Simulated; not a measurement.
# Br6Ti2Cs2, PBE: a self-consistent calculation at fixed positions

Program: an electronic-structure code (development build), plane waves with its own PAW datasets. The cell is strained, with displaced atoms. It was generated, and needn't be a real material.

## Input

Lengths are in Å, energies in eV and positions fractional. Keys for the starting density, mixing and convergence are left out.

```yaml
crystal:
  lattice:
    - [3.765148, 6.660496, -0.060284]
    - [-3.809032, 6.685832, -0.199553]
    - [0.115639, -0.124563, 6.493471]
  atoms:
    - { symbol: Br, position: [0.127829, 0.182104, 0.243687] }
    - { symbol: Br, position: [0.831897, 0.308519, 0.731134] }
    - { symbol: Br, position: [0.70711, 0.119764, 0.218248] }
    - { symbol: Br, position: [0.858168, 0.849515, 0.707839] }
    - { symbol: Br, position: [0.188717, 0.6364, 0.26174] }
    - { symbol: Br, position: [0.290377, 0.818906, 0.747144] }
    - { symbol: Ti, position: [0.004122, 0.998722, 0.970699] }
    - { symbol: Ti, position: [0.992622, 0.984368, 0.483062] }
    - { symbol: Cs, position: [0.279672, 0.318222, 0.729488] }
    - { symbol: Cs, position: [0.704361, 0.646003, 0.217608] }
kpoints:
  mp_grid: { grid: [3, 3, 3], shift: [0.5, 0.5, 0.0] }
magnetization:
  spin_polarized: false
scf:
  occupations: { method: fermi_dirac }
  lower_state_search: "off"
hamiltonian:
  pseudopotentials: { kind: paw }
  xc: pbe
basis:
  ecutwfc: 420
```

## Result

- Free energy: -33052.3953 eV per cell, -3305.2395 eV per atom (its zero depends on the PAW datasets)
- Energy extrapolated to zero smearing: -33052.1930 eV per cell
- Valence electrons: 84
- k-points at the start of the run: 14
- Spin: not polarised

Electrons near each atom are the smooth valence density's integral over a sphere (radii in Å: Br 1.40, Ti 1.40, Cs 1.40). The spheres may overlap, only waves up to 11 Å⁻¹ are summed, and the values aren't ionic charges.

| Atom | Electrons |
|---|---|
| Br 1 | 6.14 |
| Br 2 | 6.16 |
| Br 3 | 6.18 |
| Br 4 | 6.26 |
| Br 5 | 6.09 |
| Br 6 | 6.23 |
| Ti 7 | 10.98 |
| Ti 8 | 10.99 |
| Cs 9 | 6.68 |
| Cs 10 | 6.68 |

Long-wave Fourier components of the smooth valence density, as the integral over the cell of the density times exp(-iG·r), in electrons:

| h k l | d, Å | Re | Im |
|---|---|---|---|
| 1 1 0 | 6.669 | 21.4 | 2.17 |
| 0 1 0 | 6.600 | 20.7 | 0.00 |
| 1 0 0 | 6.568 | 27.7 | -0.01 |
| 0 0 1 | 6.487 | -0.99 | 0.72 |
| 0 1 -1 | 4.747 | -1.47 | -3.59 |
| 1 1 -1 | 4.742 | 0.90 | -5.75 |
| 1 0 1 | 4.644 | 2.24 | 2.20 |
| 1 0 -1 | 4.587 | -5.42 | -0.64 |
| 1 1 1 | 4.563 | -0.78 | -0.71 |
| 0 1 1 | 4.514 | 1.39 | 1.43 |
| 1 2 0 | 3.843 | 16.8 | 6.42 |
| 2 1 0 | 3.825 | 17.6 | 1.76 |
| 1 -1 0 | 3.785 | 17.9 | 3.22 |
| 1 2 -1 | 3.384 | 5.50 | -2.75 |

This state isn't known to be the ground state.
